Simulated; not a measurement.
# S4Rb4B2, a composed functional: a self-consistent calculation at fixed positions

Program: an electronic-structure code (development build), plane waves with its own PAW datasets. The cell is a known structure type with other elements put in, at an estimated volume. It was generated, and needn't be a real material.

## Input

Lengths are in Å, energies in eV and positions fractional. Keys for the starting density, mixing and convergence are left out.

```yaml
crystal:
  lattice:
    - [0.0, 0.0, 6.113949]
    - [6.91425, 0.0, 0.0]
    - [3.457125, 6.381039, -3.056974]
  atoms:
    - { symbol: S, position: [0.8996, 0.2877, 0.7992] }
    - { symbol: S, position: [0.1004, 0.7123, 0.2008] }
    - { symbol: S, position: [0.6004, 0.0869, 0.2008] }
    - { symbol: S, position: [0.3996, 0.9131, 0.7992] }
    - { symbol: Rb, position: [0.14885, 0.19605, 0.2977] }
    - { symbol: Rb, position: [0.85115, 0.80395, 0.7023] }
    - { symbol: Rb, position: [0.35115, 0.49375, 0.7023] }
    - { symbol: Rb, position: [0.64885, 0.50625, 0.2977] }
    - { symbol: B, position: [0.25, 0.0, 0.0] }
    - { symbol: B, position: [0.75, 0.0, 0.0] }
kpoints:
  mp_grid: { grid: [2, 2, 2], shift: [0, 0, 0] }
magnetization:
  spin_polarized: false
scf:
  occupations: { method: fermi_dirac }
hamiltonian:
  pseudopotentials: { kind: paw }
  xc: { exchange: pbe, correlation: pbe, exx: { coeff: 0.216 } }
basis:
  ecutwfc: 420
```

## Result

The hybrid ran on the mesh above. Its free energy and density were then corrected to a 3×3×3 mesh, by adding the change that a PBE run showed between the two meshes.

- Free energy: -17001.7738 eV per cell, -1700.1774 eV per atom (its zero depends on the PAW datasets)
- Valence electrons: 66
- k-points at the start of the run: 5
- Spin: not polarised

Electrons near each atom are the smooth valence density's integral over a sphere (radii in Å: S 1.32, Rb 1.40, B 1.15). The spheres may overlap, only waves up to 11 Å⁻¹ are summed, and the values aren't ionic charges.

| Atom | Electrons |
|---|---|
| S 1 | 5.23 |
| S 2 | 5.23 |
| S 3 | 5.23 |
| S 4 | 5.23 |
| Rb 5 | 7.48 |
| Rb 6 | 7.48 |
| Rb 7 | 7.48 |
| Rb 8 | 7.48 |
| B 9 | 2.13 |
| B 10 | 2.13 |

Long-wave Fourier components of the smooth valence density, as its integral over the cell times exp(-iG·r), in electrons:

| h k l | d, Å | Re | Im |
|---|---|---|---|
| 0 0 1 | 6.381 | 2.61 | 0.00 |
| 0 1 0 | 6.079 | 1.53 | 0.00 |
| 0 1 1 | 6.079 | 1.53 | 0.00 |
| 1 1 1 | 3.721 | -3.86 | 0.00 |
| 1 -1 0 | 3.721 | 3.86 | 0.00 |
| 1 -1 -2 | 3.721 | -3.86 | 0.00 |
| 1 1 -1 | 3.721 | 3.86 | 0.00 |
| 0 1 2 | 3.623 | 12.1 | 0.00 |
| 0 1 -1 | 3.623 | 12.1 | 0.00 |
| 0 2 1 | 3.457 | -13.8 | 0.00 |
| 0 0 2 | 3.191 | -21.9 | 0.00 |
| 2 0 -1 | 3.057 | 25.6 | 0.00 |
| 0 2 0 | 3.040 | 1.80 | 0.00 |
| 0 2 2 | 3.040 | 1.80 | 0.00 |

This state isn't known to be the ground state.
